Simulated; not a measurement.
# Ru4Tb2Ge4, BLYP: a self-consistent calculation at fixed positions

Program: an electronic-structure code (development build), plane waves with its own PAW datasets. The cell is strained, with displaced atoms. It was generated, and needn't be a real material.

## Input

Lengths are in Å, energies in eV and positions fractional. Keys for the starting density, mixing and convergence are left out.

```yaml
crystal:
  lattice:
    - [-2.254355, 6.550592, 5.101602]
    - [4.141218, -0.020183, -0.131148]
    - [2.213989, 1.962199, -4.835144]
  atoms:
    - { symbol: Ru, position: [0.386514, 0.195018, 0.890421] }
    - { symbol: Ru, position: [0.878677, 0.224332, 0.394397] }
    - { symbol: Ru, position: [0.096192, 0.713846, 0.652559] }
    - { symbol: Ru, position: [0.642854, 0.736616, 0.137427] }
    - { symbol: Tb, position: [0.977869, 0.081173, 0.96716] }
    - { symbol: Tb, position: [0.486708, 0.057478, 0.508033] }
    - { symbol: Ge, position: [0.189975, 0.361497, 0.461733] }
    - { symbol: Ge, position: [0.686903, 0.410649, 0.955581] }
    - { symbol: Ge, position: [0.314808, 0.579483, 0.044636] }
    - { symbol: Ge, position: [0.817545, 0.654705, 0.504672] }
kpoints:
  mp_grid: { grid: [3, 5, 4], shift: [0.5, 0.0, 0.5] }
magnetization:
  spin_polarized: false
scf:
  occupations: { method: fermi_dirac }
  lower_state_search: "off"
hamiltonian:
  pseudopotentials: { kind: paw }
  xc: blyp
basis:
  ecutwfc: 420
```

## Result

- Free energy: -60712.3037 eV per cell, -6071.2304 eV per atom (its zero depends on the PAW datasets)
- Energy extrapolated to zero smearing: -60711.8411 eV per cell
- Valence electrons: 158
- k-points at the start of the run: 30
- Spin: not polarised

Electrons near each atom are the smooth valence density's integral over a sphere (radii in Å: Ru 1.40, Tb 1.40, Ge 1.40). The spheres may overlap, only waves up to 11 Å⁻¹ are summed, and the values aren't ionic charges.

| Atom | Electrons |
|---|---|
| Ru 1 | 15.50 |
| Ru 2 | 15.74 |
| Ru 3 | 15.64 |
| Ru 4 | 15.89 |
| Tb 5 | 17.01 |
| Tb 6 | 16.94 |
| Ge 7 | 13.42 |
| Ge 8 | 13.72 |
| Ge 9 | 13.66 |
| Ge 10 | 14.61 |

Long-wave Fourier components of the smooth valence density, as its integral over the cell times exp(-iG·r), in electrons:

| h k l | d, Å | Re | Im |
|---|---|---|---|
| 1 0 0 | 7.965 | 2.34 | 4.50 |
| 0 0 1 | 4.979 | -0.09 | 2.45 |
| 1 0 -1 | 4.822 | -30.3 | -3.91 |
| 2 0 0 | 3.983 | 0.15 | 8.04 |
| 1 -1 -1 | 3.890 | -2.14 | 14.4 |
| 1 0 1 | 3.801 | 0.05 | 4.36 |
| 0 1 0 | 3.716 | -5.25 | -10.8 |
| 0 1 1 | 3.662 | -1.91 | 3.04 |
| 1 -1 0 | 3.604 | 5.23 | 0.13 |
| 2 0 -1 | 3.599 | -4.84 | -11.6 |
| 2 -1 -1 | 3.350 | -0.66 | 6.81 |
| 1 1 0 | 3.173 | -8.10 | 2.13 |
| 2 -1 0 | 2.973 | 19.1 | 21.7 |
| 1 1 1 | 2.954 | 21.5 | -7.68 |

This state isn't known to be the ground state.
